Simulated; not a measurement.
# Ag2S4Fe2, r2SCAN +U: a self-consistent calculation at fixed positions

Program: an electronic-structure code (development build), plane waves with its own PAW datasets. The cell matches entry 1509337 of the Crystallography Open Database, at 0.989 times its volume per atom.

## Input

Lengths are in Å, energies in eV and positions fractional. Keys for the starting density, mixing and convergence are left out.

```yaml
crystal:
  lattice:
    - [-2.81954137, 2.81954137, 5.13096751]
    - [2.81954137, -2.81954137, 5.13096751]
    - [2.81954137, 2.81954137, -5.13096751]
  atoms:
    - { symbol: Ag, position: [0.0, 0.0, 0.0] }
    - { symbol: Ag, position: [0.75, 0.25, 0.5] }
    - { symbol: S, position: [0.375, 0.415, 0.54] }
    - { symbol: S, position: [0.585, 0.125, 0.96] }
    - { symbol: S, position: [0.875, 0.835, 0.46] }
    - { symbol: S, position: [0.165, 0.625, 0.04] }
    - { symbol: Fe, position: [0.5, 0.5, 0.0] }
    - { symbol: Fe, position: [0.25, 0.75, 0.5] }
kpoints:
  mp_grid: { grid: [4, 4, 5], shift: [0.0, 0.0, 0.5] }
magnetization:
  spin_polarized: true
scf:
  occupations: { method: gaussian, width: 0.0295 }
hamiltonian:
  pseudopotentials: { kind: paw }
  xc: r2scan
  hubbard:
    projectors: all-electron-ortho-atomic
    sites: [{ species: Fe, l: d, u_eff: 6.26 }]
basis:
  ecutwfc: 500
```

## Result

- Free energy: -27800.8771 eV per cell, -3475.1096 eV per atom (its zero depends on the PAW datasets)
- Energy extrapolated to zero smearing: -27800.8766 eV per cell
- Valence electrons: 94
- k-points at the start of the run: 42 (the crystal's symmetry wasn't imposed)
- Spin: collinear
- Total spin moment of the cell: about 6.0 μB

Electrons near each atom are the smooth valence density's integral over a sphere (radii in Å: Ag 1.40, S 1.32, Fe 1.40). The spheres may overlap, only waves up to 11 Å⁻¹ are summed, and the values aren't ionic charges. The spin moments are the program's own, from other spheres that don't overlap.

| Atom | Electrons | Spin moment, μB |
|---|---|---|
| Ag 1 | 18.05 | -0.17 |
| Ag 2 | 18.05 | -0.17 |
| S 3 | 5.51 | -0.19 |
| S 4 | 5.51 | -0.19 |
| S 5 | 5.51 | -0.19 |
| S 6 | 5.51 | -0.19 |
| Fe 7 | 15.66 | 3.36 |
| Fe 8 | 15.66 | 3.36 |

Long-wave Fourier components of the smooth valence density, as its integral over the cell times exp(-iG·r), in electrons:

| h k l | d, Å | Re | Im |
|---|---|---|---|
| 0 1 0 | 4.942 | 0.77 | -0.77 |
| 0 1 -1 | 4.942 | 0.77 | 0.77 |
| 1 0 0 | 4.942 | 0.77 | 0.77 |
| 1 0 -1 | 4.942 | 0.77 | -0.77 |
| 0 2 -1 | 3.148 | 49.2 | -11.1 |
| 1 1 0 | 3.148 | 49.2 | 11.1 |
| 1 1 -2 | 3.148 | 49.2 | 11.1 |
| 2 0 -1 | 3.148 | 49.2 | -11.1 |
| 1 2 -2 | 2.925 | 2.10 | -2.10 |
| 1 2 -1 | 2.925 | 2.10 | 2.10 |
| 2 1 -2 | 2.925 | 2.10 | 2.10 |
| 2 1 -1 | 2.925 | 2.10 | -2.10 |
| 1 -1 1 | 2.820 | 37.1 | 0.00 |
| 1 -1 -1 | 2.820 | 37.1 | 0.00 |

This state isn't known to be the ground state.
